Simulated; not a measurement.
# C2Li6, Hartree-Fock: a self-consistent calculation at fixed positions

Program: an electronic-structure code (development build), plane waves with its own PAW datasets. The cell is a known structure type with other elements put in, at an estimated volume. It was generated, and needn't be a real material.

## Input

Lengths are in Å, energies in eV and positions fractional. Keys for the starting density, mixing and convergence are left out.

```yaml
crystal:
  lattice:
    - [4.131046, 0.0, 0.0]
    - [-2.065523, 3.577594, 0.0]
    - [0.0, 0.0, 7.325568]
  atoms:
    - { symbol: C, position: [0.3333, 0.6667, 0.25] }
    - { symbol: C, position: [0.6666, 0.3333, 0.75] }
    - { symbol: Li, position: [0.0, 0.0, 0.25] }
    - { symbol: Li, position: [0.0, 0.0, 0.75] }
    - { symbol: Li, position: [0.3333, 0.6667, 0.583] }
    - { symbol: Li, position: [0.6666, 0.3333, 0.083] }
    - { symbol: Li, position: [0.3333, 0.6667, 0.917] }
    - { symbol: Li, position: [0.6667, 0.3334, 0.417] }
kpoints:
  mp_grid: { grid: [3, 3, 2], shift: [0, 0, 0] }
magnetization:
  spin_polarized: false
scf:
  occupations: { method: fermi_dirac, width: 0.0534 }
hamiltonian:
  pseudopotentials: { kind: paw }
  xc: hf
basis:
  ecutwfc: 420
```

## Result

The hybrid ran on the mesh above. Its free energy and density were then corrected to a 5×5×3 mesh, by adding the change that a PBE run showed between the two meshes.

- Free energy: -1701.8101 eV per cell, -212.7263 eV per atom (its zero depends on the PAW datasets)
- Valence electrons: 26
- k-points at the start of the run: 10
- Spin: not polarised

Electrons near each atom are the smooth valence density's integral over a sphere (radii in Å: C 1.06, Li 1.40). The spheres may overlap, only waves up to 11 Å⁻¹ are summed, and the values aren't ionic charges.

| Atom | Electrons |
|---|---|
| C 1 | 3.23 |
| C 2 | 3.23 |
| Li 3 | 2.77 |
| Li 4 | 2.77 |
| Li 5 | 2.67 |
| Li 6 | 2.67 |
| Li 7 | 2.67 |
| Li 8 | 2.67 |

Long-wave Fourier components of the smooth valence density, as its integral over the cell times exp(-iG·r), in electrons:

| h k l | d, Å | Re | Im |
|---|---|---|---|
| 0 0 2 | 3.663 | -5.87 | 0.00 |
| 0 1 0 | 3.578 | -2.92 | 0.00 |
| 1 0 0 | 3.578 | -2.94 | 0.00 |
| 1 -1 0 | 3.578 | -2.95 | 0.00 |
| 0 1 1 | 3.215 | 1.10 | 0.00 |
| 0 1 -1 | 3.215 | -1.10 | 0.00 |
| 1 0 1 | 3.215 | -1.10 | 0.00 |
| 1 0 -1 | 3.215 | 1.10 | 0.00 |
| 1 -1 1 | 3.215 | 1.09 | 0.00 |
| 1 -1 -1 | 3.215 | -1.09 | 0.00 |
| 0 1 2 | 2.559 | -3.42 | 0.00 |
| 0 1 -2 | 2.559 | -3.42 | 0.00 |
| 1 0 2 | 2.559 | -3.43 | 0.00 |
| 1 0 -2 | 2.559 | -3.43 | 0.00 |

This state isn't known to be the ground state.
